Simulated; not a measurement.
# Ce4Au4Rh4, PBE: a self-consistent calculation at fixed positions

Program: an electronic-structure code (development build), plane waves with its own PAW datasets. The cell is a known structure type with other elements put in, at an estimated volume. It was generated, and needn't be a real material.

## Input

Lengths are in Å, energies in eV and positions fractional. Keys for the starting density, mixing and convergence are left out.

```yaml
crystal:
  lattice:
    - [7.526236, 0.0, 0.0]
    - [0.0, 4.303032, 0.0]
    - [0.0, 0.0, 7.356635]
  atoms:
    - { symbol: Ce, position: [0.9982, 0.25, 0.7278] }
    - { symbol: Ce, position: [0.5018, 0.75, 0.2278] }
    - { symbol: Ce, position: [0.4982, 0.25, 0.7722] }
    - { symbol: Ce, position: [0.0018, 0.75, 0.2722] }
    - { symbol: Au, position: [0.2361, 0.25, 0.0875] }
    - { symbol: Au, position: [0.2639, 0.75, 0.5875] }
    - { symbol: Au, position: [0.7361, 0.25, 0.4125] }
    - { symbol: Au, position: [0.7639, 0.75, 0.9125] }
    - { symbol: Rh, position: [0.2788, 0.25, 0.4242] }
    - { symbol: Rh, position: [0.2212, 0.75, 0.9242] }
    - { symbol: Rh, position: [0.7788, 0.25, 0.0758] }
    - { symbol: Rh, position: [0.7212, 0.75, 0.5758] }
kpoints:
  mp_grid: { grid: [3, 4, 3], shift: [0.5, 0.0, 0.5] }
magnetization:
  spin_polarized: false
scf:
  occupations: { method: fermi_dirac }
  lower_state_search: "off"
hamiltonian:
  pseudopotentials: { kind: paw }
  xc: pbe
basis:
  ecutwfc: 420
```

## Result

- Free energy: -104515.6329 eV per cell, -8709.6361 eV per atom (its zero depends on the PAW datasets)
- Energy extrapolated to zero smearing: -104515.1500 eV per cell
- Valence electrons: 192
- k-points at the start of the run: 12
- Spin: not polarised

Electrons near each atom are the smooth valence density's integral over a sphere (radii in Å: Ce 1.40, Au 1.40, Rh 1.40). The spheres may overlap, only waves up to 11 Å⁻¹ are summed, and the values aren't ionic charges.

| Atom | Electrons |
|---|---|
| Ce 1 | 9.38 |
| Ce 2 | 9.38 |
| Ce 3 | 9.38 |
| Ce 4 | 9.38 |
| Au 5 | 18.24 |
| Au 6 | 18.24 |
| Au 7 | 18.24 |
| Au 8 | 18.24 |
| Rh 9 | 16.55 |
| Rh 10 | 16.55 |
| Rh 11 | 16.55 |
| Rh 12 | 16.55 |

Long-wave Fourier components of the smooth valence density, as its integral over the cell times exp(-iG·r), in electrons:

| h k l | d, Å | Re | Im |
|---|---|---|---|
| 1 0 1 | 5.261 | 9.36 | 0.00 |
| 1 0 -1 | 5.261 | 9.36 | 0.00 |
| 2 0 0 | 3.763 | -76.3 | 0.00 |
| 0 1 1 | 3.714 | -27.0 | 0.00 |
| 0 1 -1 | 3.714 | 27.0 | 0.00 |
| 0 0 2 | 3.678 | 29.9 | 0.00 |
| 2 0 1 | 3.350 | 2.45 | 0.00 |
| 2 0 -1 | 3.350 | -2.45 | 0.00 |
| 1 1 1 | 3.331 | -2.52 | 0.00 |
| 1 1 -1 | 3.331 | -2.52 | 0.00 |
| 1 -1 1 | 3.331 | 2.52 | 0.00 |
| 1 -1 -1 | 3.331 | 2.52 | 0.00 |
| 1 0 2 | 3.305 | -7.71 | 0.00 |
| 1 0 -2 | 3.305 | 7.71 | 0.00 |

This state isn't known to be the ground state.
